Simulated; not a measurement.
# Bi2Sb8, r2SCAN: a self-consistent calculation at fixed positions

Program: an electronic-structure code (development build), plane waves with its own PAW datasets. The cell is a known structure type with other elements put in, then strained and with its atoms displaced. It was generated, and needn't be a real material.

## Input

Lengths are in Å, energies in eV and positions fractional. Keys for the starting density, mixing and convergence are left out.

```yaml
crystal:
  lattice:
    - [-0.030322, 5.683086, -0.13104]
    - [2.697943, -2.988221, 5.531825]
    - [8.064744, 2.928573, -5.608156]
  atoms:
    - { symbol: Bi, position: [0.26375, 0.749476, 0.752877] }
    - { symbol: Bi, position: [0.743322, 0.232046, 0.247622] }
    - { symbol: Sb, position: [0.861927, 0.42787, 0.686228] }
    - { symbol: Sb, position: [0.141731, 0.075289, 0.803678] }
    - { symbol: Sb, position: [0.138905, 0.561772, 0.312086] }
    - { symbol: Sb, position: [0.847313, 0.92658, 0.189937] }
    - { symbol: Sb, position: [0.372103, 0.672603, 0.947667] }
    - { symbol: Sb, position: [0.621799, 0.807144, 0.556202] }
    - { symbol: Sb, position: [0.632842, 0.322615, 0.053084] }
    - { symbol: Sb, position: [0.374354, 0.186223, 0.44408] }
kpoints:
  mp_grid: { grid: [4, 3, 2], shift: [0.5, 0.5, 0.5] }
magnetization:
  spin_polarized: false
scf:
  occupations: { method: fermi_dirac, width: 0.0588 }
  lower_state_search: "off"
hamiltonian:
  pseudopotentials: { kind: paw }
  xc: r2scan
basis:
  ecutwfc: 500
```

## Result

- Free energy: -76798.0114 eV per cell, -7679.8011 eV per atom (its zero depends on the PAW datasets)
- Energy extrapolated to zero smearing: -76797.9597 eV per cell
- Valence electrons: 150
- k-points at the start of the run: 12
- Spin: not polarised

Electrons near each atom are the smooth valence density's integral over a sphere (radii in Å: Bi 1.40, Sb 1.40). The spheres may overlap, only waves up to 11 Å⁻¹ are summed, and the values aren't ionic charges.

| Atom | Electrons |
|---|---|
| Bi 1 | 13.61 |
| Bi 2 | 13.69 |
| Sb 3 | 13.08 |
| Sb 4 | 13.03 |
| Sb 5 | 13.08 |
| Sb 6 | 13.23 |
| Sb 7 | 13.06 |
| Sb 8 | 13.16 |
| Sb 9 | 13.02 |
| Sb 10 | 13.13 |

Long-wave Fourier components of the smooth valence density, as its integral over the cell times exp(-iG·r), in electrons:

| h k l | d, Å | Re | Im |
|---|---|---|---|
| 0 0 1 | 9.695 | -0.35 | 0.09 |
| 0 1 0 | 6.021 | -1.27 | -0.78 |
| 0 1 -1 | 5.481 | 16.3 | 1.42 |
| 1 -1 1 | 5.142 | 3.40 | 1.21 |
| 1 -1 0 | 4.958 | -21.7 | 3.62 |
| 1 0 0 | 4.947 | -5.01 | 0.55 |
| 0 0 2 | 4.848 | -20.3 | -0.96 |
| 1 0 1 | 4.826 | 22.9 | 0.92 |
| 0 1 1 | 4.814 | -20.6 | -0.92 |
| 1 -1 2 | 4.217 | 20.4 | -2.16 |
| 1 0 -1 | 4.080 | -21.5 | 0.70 |
| 0 1 -2 | 4.073 | -4.06 | 1.32 |
| 1 -1 -1 | 3.928 | -4.78 | 0.07 |
| 1 0 2 | 3.884 | 1.54 | 0.07 |

This state isn't known to be the ground state.
